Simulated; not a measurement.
# KNi4Er, PBE: a self-consistent calculation at fixed positions

Program: an electronic-structure code (development build), plane waves with its own PAW datasets. The cell is a known structure type with other elements put in, at an estimated volume. It was generated, and needn't be a real material.

## Input

Lengths are in Å, energies in eV and positions fractional. Keys for the starting density, mixing and convergence are left out.

```yaml
crystal:
  lattice:
    - [0.0, 3.64131, 3.64131]
    - [3.64131, 0.0, 3.64131]
    - [3.64131, 3.64131, 0.0]
  atoms:
    - { symbol: K, position: [0.0, 0.0, 0.0] }
    - { symbol: Ni, position: [0.37426, 0.37426, 0.37426] }
    - { symbol: Ni, position: [0.87722, 0.37426, 0.37426] }
    - { symbol: Ni, position: [0.37426, 0.37426, 0.87722] }
    - { symbol: Ni, position: [0.37426, 0.87722, 0.37426] }
    - { symbol: Er, position: [0.75, 0.75, 0.75] }
kpoints:
  mp_grid: { grid: [4, 4, 4], shift: [0.0, 0.0, 0.0] }
magnetization:
  spin_polarized: false
scf:
  occupations: { method: fermi_dirac }
  lower_state_search: "off"
hamiltonian:
  pseudopotentials: { kind: paw }
  xc: pbe
basis:
  ecutwfc: 420
```

## Result

- Free energy: -36981.9543 eV per cell, -6163.6591 eV per atom (its zero depends on the PAW datasets)
- Energy extrapolated to zero smearing: -36981.5702 eV per cell
- Valence electrons: 103
- k-points at the start of the run: 8
- Spin: not polarised

Electrons near each atom are the smooth valence density's integral over a sphere (radii in Å: K 1.40, Ni 1.38, Er 1.40). The spheres may overlap, only waves up to 11 Å⁻¹ are summed, and the values aren't ionic charges.

| Atom | Electrons |
|---|---|
| K 1 | 8.17 |
| Ni 2 | 17.60 |
| Ni 3 | 17.60 |
| Ni 4 | 17.60 |
| Ni 5 | 17.60 |
| Er 6 | 20.08 |

Long-wave Fourier components of the smooth valence density, as its integral over the cell times exp(-iG·r), in electrons:

| h k l | d, Å | Re | Im |
|---|---|---|---|
| 0 1 0 | 4.205 | -15.1 | -4.88 |
| 1 0 0 | 4.205 | -15.1 | -4.88 |
| 1 1 1 | 4.205 | -15.1 | 4.88 |
| 0 0 1 | 4.205 | -15.1 | -4.88 |
| 1 1 0 | 3.641 | -10.9 | 0.00 |
| 0 1 1 | 3.641 | -10.9 | 0.00 |
| 1 0 1 | 3.641 | -10.9 | 0.00 |
| 1 2 1 | 2.575 | 17.3 | 0.00 |
| 1 -1 0 | 2.575 | 17.3 | 0.00 |
| 2 1 1 | 2.575 | 17.3 | 0.00 |
| 0 1 -1 | 2.575 | 17.3 | 0.00 |
| 1 0 -1 | 2.575 | 17.3 | 0.00 |
| 1 1 2 | 2.575 | 17.3 | 0.00 |
| 0 2 1 | 2.196 | 19.5 | -27.2 |

This state isn't known to be the ground state.
